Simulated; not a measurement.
# CdSi2Se4S, a composed functional: a self-consistent calculation at fixed positions

Program: an electronic-structure code (development build), plane waves with its own PAW datasets. The cell is a crystal's, with a point defect. It was generated, and needn't be a real material.

## Input

Lengths are in Å, energies in eV and positions fractional. Keys for the starting density, mixing and convergence are left out.

```yaml
crystal:
  lattice:
    - [-0.015351, 5.949175, -0.029687]
    - [5.909932, -0.015351, 0.057806]
    - [2.891268, 2.995683, -5.719591]
  atoms:
    - { symbol: Cd, position: [0.98984, 0.023069, 0.025746] }
    - { symbol: Si, position: [0.732636, 0.242724, 0.502265] }
    - { symbol: Si, position: [0.470658, 0.485721, 0.02729] }
    - { symbol: Se, position: [0.40357, 0.474637, 0.740578] }
    - { symbol: Se, position: [0.628684, 0.138626, 0.242418] }
    - { symbol: Se, position: [0.844059, 0.873893, 0.745747] }
    - { symbol: Se, position: [0.139071, 0.606954, 0.282933] }
    - { symbol: S, position: [0.048141, 0.454724, 0.050878] }
kpoints:
  mp_grid: { grid: [4, 4, 3], shift: [0.5, 0.0, 0.0] }
magnetization:
  spin_polarized: false
scf:
  occupations: { method: fermi_dirac }
  lower_state_search: "off"
hamiltonian:
  pseudopotentials: { kind: paw }
  xc: { exchange: r2scan, correlation: pbe }
total_charge: -2
basis:
  ecutwfc: 500
```

## Result

- Free energy: -32342.1273 eV per cell, -4042.7659 eV per atom (its zero depends on the PAW datasets)
- Energy extrapolated to zero smearing: -32342.0364 eV per cell
- Valence electrons: 100
- k-points at the start of the run: 24
- Spin: not polarised

Electrons near each atom are the smooth valence density's integral over a sphere (radii in Å: Cd 1.40, Si 1.40, Se 1.40, S 1.32). The spheres may overlap, only waves up to 11 Å⁻¹ are summed, and the values aren't ionic charges.

| Atom | Electrons |
|---|---|
| Cd 1 | 18.87 |
| Si 2 | 3.25 |
| Si 3 | 3.59 |
| Se 4 | 15.34 |
| Se 5 | 15.41 |
| Se 6 | 15.10 |
| Se 7 | 15.24 |
| S 8 | 5.74 |

Long-wave Fourier components of the smooth valence density, as its integral over the cell times exp(-iG·r), in electrons:

| h k l | d, Å | Re | Im |
|---|---|---|---|
| 0 0 1 | 5.733 | 18.3 | -4.55 |
| 1 0 1 | 5.302 | 12.7 | -6.90 |
| 0 1 0 | 5.295 | 4.36 | -0.81 |
| 1 0 0 | 5.259 | 14.4 | 4.82 |
| 0 1 1 | 5.211 | 2.56 | -6.97 |
| 1 -1 0 | 4.203 | 11.1 | 15.3 |
| 1 1 1 | 4.182 | 15.1 | 0.11 |
| 1 -1 1 | 3.424 | 10.7 | 47.7 |
| 1 1 0 | 3.389 | 21.0 | 42.4 |
| 1 1 2 | 3.368 | 4.43 | -46.6 |
| 1 -1 -1 | 3.356 | 19.5 | -39.1 |
| 0 1 -1 | 3.238 | 21.2 | -0.75 |
| 1 0 2 | 3.230 | 22.2 | -3.35 |
| 1 0 -1 | 3.201 | 17.5 | 6.24 |

This state isn't known to be the ground state.
